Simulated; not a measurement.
# Rh2BaB2Ge, r2SCAN: a self-consistent calculation at fixed positions

Program: an electronic-structure code (development build), plane waves with its own PAW datasets. The cell is a crystal's, with a point defect. It was generated, and needn't be a real material.

## Input

Lengths are in Å, energies in eV and positions fractional. Keys for the starting density, mixing and convergence are left out.

```yaml
crystal:
  lattice:
    - [0.003943, 4.164899, -0.0176]
    - [4.185697, 0.003943, -0.006469]
    - [2.104114, 2.109708, -6.018266]
  atoms:
    - { symbol: Rh, position: [0.749989, 0.257621, 0.461126] }
    - { symbol: Rh, position: [0.232338, 0.732243, 0.502882] }
    - { symbol: Ba, position: [0.988682, 0.970671, 0.010633] }
    - { symbol: B, position: [0.295497, 0.290532, 0.408132] }
    - { symbol: B, position: [0.643877, 0.662784, 0.651502] }
    - { symbol: Ge, position: [0.640581, 0.566028, 0.895974] }
kpoints:
  mp_grid: { grid: [5, 5, 3], shift: [0.5, 0.5, 0.5] }
magnetization:
  spin_polarized: false
scf:
  occupations: { method: gaussian, width: 0.1373 }
  lower_state_search: "off"
hamiltonian:
  pseudopotentials: { kind: paw }
  xc: r2scan
basis:
  ecutwfc: 500
```

## Result

- Free energy: -23408.1016 eV per cell, -3901.3503 eV per atom (its zero depends on the PAW datasets)
- Energy extrapolated to zero smearing: -23408.0805 eV per cell
- Valence electrons: 64
- k-points at the start of the run: 38
- Spin: not polarised

Electrons near each atom are the smooth valence density's integral over a sphere (radii in Å: Rh 1.40, Ba 1.40, B 1.15, Ge 1.40). The spheres may overlap, only waves up to 11 Å⁻¹ are summed, and the values aren't ionic charges.

| Atom | Electrons |
|---|---|
| Rh 1 | 16.37 |
| Rh 2 | 16.36 |
| Ba 3 | 7.51 |
| B 4 | 2.84 |
| B 5 | 3.54 |
| Ge 6 | 13.82 |

Long-wave Fourier components of the smooth valence density, as its integral over the cell times exp(-iG·r), in electrons:

| h k l | d, Å | Re | Im |
|---|---|---|---|
| 0 0 1 | 6.006 | -15.8 | 4.46 |
| 0 1 1 | 3.956 | -8.42 | -2.22 |
| 0 1 0 | 3.949 | -8.73 | 5.21 |
| 1 0 1 | 3.945 | -4.81 | 2.81 |
| 1 0 0 | 3.925 | -2.29 | 8.83 |
| 0 0 2 | 3.003 | 26.0 | 13.5 |
| 1 1 1 | 2.955 | -7.16 | -9.10 |
| 1 -1 0 | 2.950 | -6.60 | -5.15 |
| 1 0 2 | 2.899 | -7.36 | -5.63 |
| 0 1 2 | 2.898 | 3.09 | -6.79 |
| 0 1 -1 | 2.889 | 5.01 | 9.57 |
| 1 0 -1 | 2.874 | 1.20 | 11.1 |
| 1 1 2 | 2.660 | 28.0 | 6.36 |
| 1 -1 1 | 2.651 | 28.5 | 4.05 |

This state isn't known to be the ground state.
